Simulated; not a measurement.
# N8Be4B4, r2SCAN: a self-consistent calculation at fixed positions

Program: an electronic-structure code (development build), plane waves with its own PAW datasets. The cell is a known structure type with other elements put in, then strained and with its atoms displaced. It was generated, and needn't be a real material.

## Input

Lengths are in Å, energies in eV and positions fractional. Keys for the starting density, mixing and convergence are left out.

```yaml
crystal:
  lattice:
    - [4.58475, 0.137703, -0.039053]
    - [0.159007, 5.38273, 0.0441]
    - [-0.036676, 0.035866, 4.486362]
  atoms:
    - { symbol: "N", position: [0.074671, 0.115479, 0.365596] }
    - { symbol: "N", position: [0.928367, 0.874057, 0.884061] }
    - { symbol: "N", position: [0.438498, 0.652243, 0.882528] }
    - { symbol: "N", position: [0.579153, 0.35919, 0.430541] }
    - { symbol: Be, position: [0.094686, 0.586522, 0.996332] }
    - { symbol: Be, position: [0.969097, 0.342599, 0.50758] }
    - { symbol: Be, position: [0.429673, 0.107119, 0.525702] }
    - { symbol: Be, position: [0.603028, 0.896715, 0.000418] }
    - { symbol: "N", position: [0.090358, 0.645285, 0.37084] }
    - { symbol: "N", position: [0.90072, 0.343609, 0.848016] }
    - { symbol: "N", position: [0.410732, 0.123742, 0.820054] }
    - { symbol: "N", position: [0.556494, 0.911039, 0.366445] }
    - { symbol: B, position: [0.079095, 0.121142, 0.023717] }
    - { symbol: B, position: [0.937812, 0.859522, 0.531878] }
    - { symbol: B, position: [0.425659, 0.622786, 0.496735] }
    - { symbol: B, position: [0.575812, 0.388476, 0.942008] }
kpoints:
  mp_grid: { grid: [4, 4, 4], shift: [0.0, 0.5, 0.5] }
magnetization:
  spin_polarized: false
scf:
  occupations: { method: fermi_dirac }
  lower_state_search: "off"
hamiltonian:
  pseudopotentials: { kind: paw }
  xc: r2scan
basis:
  ecutwfc: 500
```

## Result

- Free energy: -4081.7199 eV per cell, -255.1075 eV per atom (its zero depends on the PAW datasets)
- Energy extrapolated to zero smearing: -4081.6214 eV per cell
- Valence electrons: 60
- k-points at the start of the run: 32
- Spin: not polarised

Electrons near each atom are the smooth valence density's integral over a sphere (radii in Å: N 1.02, Be 1.31, B 1.15). The spheres may overlap, only waves up to 11 Å⁻¹ are summed, and the values aren't ionic charges.

| Atom | Electrons |
|---|---|
| N 1 | 5.25 |
| N 2 | 5.19 |
| N 3 | 5.18 |
| N 4 | 4.95 |
| Be 5 | 3.54 |
| Be 6 | 4.54 |
| Be 7 | 6.32 |
| Be 8 | 4.52 |
| N 9 | 5.19 |
| N 10 | 5.28 |
| N 11 | 5.22 |
| N 12 | 5.09 |
| B 13 | 3.67 |
| B 14 | 3.58 |
| B 15 | 3.44 |
| B 16 | 3.45 |

Long-wave Fourier components of the smooth valence density, as its integral over the cell times exp(-iG·r), in electrons:

| h k l | d, Å | Re | Im |
|---|---|---|---|
| 0 1 0 | 5.375 | 2.92 | -0.65 |
| 1 0 0 | 4.578 | -0.48 | -0.61 |
| 0 0 1 | 4.485 | -1.97 | 2.85 |
| 1 1 0 | 3.593 | 3.22 | -0.54 |
| 0 1 1 | 3.473 | 1.75 | -0.74 |
| 0 1 -1 | 3.416 | -1.81 | 1.38 |
| 1 -1 0 | 3.387 | 0.28 | -0.58 |
| 1 0 -1 | 3.232 | 2.72 | 2.55 |
| 1 0 1 | 3.176 | -0.20 | -0.73 |
| 1 1 -1 | 2.807 | -0.46 | -2.65 |
| 1 1 1 | 2.801 | 1.17 | -1.77 |
| 1 -1 -1 | 2.734 | 0.20 | 1.09 |
| 0 2 0 | 2.688 | -1.65 | -0.54 |
| 1 -1 1 | 2.673 | 3.06 | 2.13 |

This state isn't known to be the ground state.
